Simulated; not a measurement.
# Ag3Ge2CaZnCl3, PBEsol: a self-consistent calculation at fixed positions

Program: an electronic-structure code (development build), plane waves with its own PAW datasets. The cell is a stack of two films. It was generated, and needn't be a real material.

## Input

Lengths are in Å, energies in eV and positions fractional. Keys for the starting density, mixing and convergence are left out.

```yaml
crystal:
  lattice:
    - [4.537382, 0.001532, 0.005723]
    - [0.001532, 4.546925, 0.039233]
    - [0.014047, 0.096304, 11.079096]
  atoms:
    - { symbol: Ag, position: [0.969837, 0.648903, 0.358318] }
    - { symbol: Ag, position: [0.445252, 0.119732, 0.381631] }
    - { symbol: Ge, position: [0.435469, 0.593488, 0.293434] }
    - { symbol: Ge, position: [0.479153, 0.616994, 0.063559] }
    - { symbol: Ca, position: [0.939325, 0.073608, 0.162269] }
    - { symbol: Zn, position: [0.20145, 0.790945, 0.848293] }
    - { symbol: Ag, position: [0.79803, 0.306212, 0.629106] }
    - { symbol: Cl, position: [0.261997, 0.775458, 0.628151] }
    - { symbol: Cl, position: [0.729499, 0.81171, 0.857195] }
    - { symbol: Cl, position: [0.217553, 0.288886, 0.863667] }
kpoints:
  mp_grid: { grid: [4, 4, 2], shift: [0.5, 0.5, 0.5] }
magnetization:
  spin_polarized: false
scf:
  occupations: { method: fermi_dirac, width: 0.0108 }
  lower_state_search: "off"
hamiltonian:
  pseudopotentials: { kind: paw }
  xc: pbesol
basis:
  ecutwfc: 420
```

## Result

- Free energy: -39331.7257 eV per cell, -3933.1726 eV per atom (its zero depends on the PAW datasets)
- Energy extrapolated to zero smearing: -39331.7245 eV per cell
- Valence electrons: 128
- k-points at the start of the run: 16
- Spin: not polarised

Electrons near each atom are the smooth valence density's integral over a sphere (radii in Å: Ag 1.40, Ge 1.40, Ca 1.40, Zn 1.40, Cl 1.28). The spheres may overlap, only waves up to 11 Å⁻¹ are summed, and the values aren't ionic charges.

| Atom | Electrons |
|---|---|
| Ag 1 | 18.22 |
| Ag 2 | 18.09 |
| Ge 3 | 13.37 |
| Ge 4 | 12.70 |
| Ca 5 | 8.33 |
| Zn 6 | 11.63 |
| Ag 7 | 17.69 |
| Cl 8 | 6.12 |
| Cl 9 | 6.33 |
| Cl 10 | 6.29 |

Long-wave Fourier components of the smooth valence density, as its integral over the cell times exp(-iG·r), in electrons:

| h k l | d, Å | Re | Im |
|---|---|---|---|
| 0 0 1 | 11.078 | -13.4 | -15.2 |
| 0 0 2 | 5.539 | -14.3 | 22.2 |
| 0 1 0 | 4.546 | -11.0 | 12.8 |
| 1 0 0 | 4.537 | -7.24 | -5.43 |
| 0 1 1 | 4.232 | 8.55 | 21.1 |
| 1 0 1 | 4.202 | -7.41 | 3.77 |
| 1 0 -1 | 4.195 | -0.41 | -21.5 |
| 0 1 -1 | 4.181 | -7.62 | 9.30 |
| 0 0 3 | 3.693 | 24.4 | -1.63 |
| 0 1 2 | 3.544 | -17.5 | 0.33 |
| 1 0 2 | 3.514 | 15.9 | -0.74 |
| 1 0 -2 | 3.506 | -29.2 | 5.88 |
| 0 1 -2 | 3.485 | 19.9 | -9.59 |
| 1 1 0 | 3.213 | 17.5 | -1.12 |

This state isn't known to be the ground state.
